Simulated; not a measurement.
# Ni3YbB2, a composed functional: a self-consistent calculation at fixed positions

Program: an electronic-structure code (development build), plane waves with its own PAW datasets. The cell is a known structure type with other elements put in, at an estimated volume. It was generated, and needn't be a real material.

## Input

Lengths are in Å, energies in eV and positions fractional. Keys for the starting density, mixing and convergence are left out.

```yaml
crystal:
  lattice:
    - [4.966595, 0.0, 0.0]
    - [-2.483297, 4.301201, 0.0]
    - [0.0, 0.0, 3.00885]
  atoms:
    - { symbol: Ni, position: [0.5, 0.0, 0.5] }
    - { symbol: Ni, position: [0.5, 0.5, 0.5] }
    - { symbol: Ni, position: [0.0, 0.5, 0.5] }
    - { symbol: Yb, position: [0.0, 0.0, 0.0] }
    - { symbol: B, position: [0.3333, 0.6667, 0.0] }
    - { symbol: B, position: [0.6666, 0.3333, 0.0] }
kpoints:
  mp_grid: { grid: [4, 4, 6], shift: [0.0, 0.0, 0.0] }
magnetization:
  spin_polarized: false
scf:
  occupations: { method: fermi_dirac }
  lower_state_search: "off"
hamiltonian:
  pseudopotentials: { kind: paw }
  xc: { exchange: b88, correlation: vwn5 }
basis:
  ecutwfc: 420
```

## Result

- Free energy: -31869.6985 eV per cell, -5311.6164 eV per atom (its zero depends on the PAW datasets)
- Energy extrapolated to zero smearing: -31869.6085 eV per cell
- Valence electrons: 84
- k-points at the start of the run: 28
- Spin: not polarised

Electrons near each atom are the smooth valence density's integral over a sphere (radii in Å: Ni 1.38, Yb 1.40, B 1.15). The spheres may overlap, only waves up to 11 Å⁻¹ are summed, and the values aren't ionic charges.

| Atom | Electrons |
|---|---|
| Ni 1 | 18.38 |
| Ni 2 | 18.38 |
| Ni 3 | 18.38 |
| Yb 4 | 22.21 |
| B 5 | 3.03 |
| B 6 | 3.03 |

Long-wave Fourier components of the smooth valence density, as its integral over the cell times exp(-iG·r), in electrons:

| h k l | d, Å | Re | Im |
|---|---|---|---|
| 0 1 0 | 4.301 | 1.86 | 0.00 |
| 1 0 0 | 4.301 | 1.85 | 0.00 |
| 1 -1 0 | 4.301 | 1.85 | 0.00 |
| 0 0 1 | 3.009 | -21.6 | 0.00 |
| 1 1 0 | 2.483 | 4.06 | 0.00 |
| 1 -2 0 | 2.483 | 4.06 | 0.00 |
| 2 -1 0 | 2.483 | 4.06 | 0.00 |
| 0 1 1 | 2.466 | 25.7 | 0.00 |
| 0 1 -1 | 2.466 | 25.7 | 0.00 |
| 1 0 1 | 2.466 | 25.7 | 0.00 |
| 1 0 -1 | 2.466 | 25.7 | 0.00 |
| 1 -1 1 | 2.466 | 25.7 | 0.00 |
| 1 -1 -1 | 2.466 | 25.7 | 0.00 |
| 0 2 0 | 2.151 | 45.4 | 0.00 |

This state isn't known to be the ground state.
